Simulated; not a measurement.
# Ba2Fe4S6, PBE: a self-consistent calculation at fixed positions

Program: an electronic-structure code (development build), plane waves with its own PAW datasets. The cell is a slab in vacuum. It was generated, and needn't be a real material.

## Input

Lengths are in Å, energies in eV and positions fractional. Keys for the starting density, mixing and convergence are left out.

```yaml
crystal:
  lattice:
    - [11.044908, 0.0, 0.0]
    - [-0.035188, -5.233862, 0.0]
    - [0.0, 0.0, 14.655766]
  atoms:
    - { symbol: Ba, position: [0.260124, 0.746731, 0.24949] }
    - { symbol: Ba, position: [0.889604, 0.257244, 0.249259] }
    - { symbol: Fe, position: [0.575279, 0.004897, 0.160058] }
    - { symbol: Fe, position: [0.080097, 0.498554, 0.045019] }
    - { symbol: Fe, position: [0.076517, 0.997038, 0.046763] }
    - { symbol: Fe, position: [0.575779, 0.49951, 0.161098] }
    - { symbol: S, position: [0.4565, 0.753746, 0.076564] }
    - { symbol: S, position: [0.19834, 0.250685, 0.128587] }
    - { symbol: S, position: [0.697847, 0.254481, 0.077882] }
    - { symbol: S, position: [0.954392, 0.753123, 0.127031] }
    - { symbol: S, position: [0.689884, 0.74894, 0.250206] }
    - { symbol: S, position: [0.460671, 0.252466, 0.25057] }
kpoints:
  mp_grid: { grid: [2, 4, 1], shift: [0.5, 0.0, 0.0] }
magnetization:
  spin_polarized: false
scf:
  occupations: { method: fermi_dirac }
  lower_state_search: "off"
hamiltonian:
  pseudopotentials: { kind: paw }
  xc: pbe
basis:
  ecutwfc: 420
```

## Result

- Free energy: -35236.1603 eV per cell, -2936.3467 eV per atom (its zero depends on the PAW datasets)
- Energy extrapolated to zero smearing: -35235.8168 eV per cell
- Valence electrons: 120
- k-points at the start of the run: 4
- Spin: not polarised

Electrons near each atom are the smooth valence density's integral over a sphere (radii in Å: Ba 1.40, Fe 1.40, S 1.32). The spheres may overlap, only waves up to 11 Å⁻¹ are summed, and the values aren't ionic charges.

| Atom | Electrons |
|---|---|
| Ba 1 | 7.30 |
| Ba 2 | 7.30 |
| Fe 3 | 16.01 |
| Fe 4 | 15.52 |
| Fe 5 | 15.58 |
| Fe 6 | 16.03 |
| S 7 | 5.27 |
| S 8 | 5.36 |
| S 9 | 5.28 |
| S 10 | 5.35 |
| S 11 | 5.33 |
| S 12 | 5.34 |

Long-wave Fourier components of the smooth valence density, as its integral over the cell times exp(-iG·r), in electrons:

| h k l | d, Å | Re | Im |
|---|---|---|---|
| 0 0 1 | 14.656 | 65.7 | -79.8 |
| 1 0 0 | 11.045 | -1.82 | 0.39 |
| 1 0 1 | 8.820 | 17.7 | 9.34 |
| 1 0 -1 | 8.820 | 2.54 | -20.7 |
| 0 0 2 | 7.328 | -8.81 | -62.9 |
| 1 0 2 | 6.106 | 34.2 | -8.21 |
| 1 0 -2 | 6.106 | 26.5 | -23.8 |
| 2 0 0 | 5.522 | 28.2 | -41.2 |
| 0 1 0 | 5.234 | -0.49 | -0.34 |
| 2 0 1 | 5.168 | 3.64 | -48.9 |
| 2 0 -1 | 5.168 | 44.2 | -20.9 |
| 0 1 1 | 4.929 | -0.36 | 0.31 |
| 0 1 -1 | 4.929 | 0.48 | -0.46 |
| 0 0 3 | 4.885 | -15.5 | -17.5 |

This state isn't known to be the ground state.
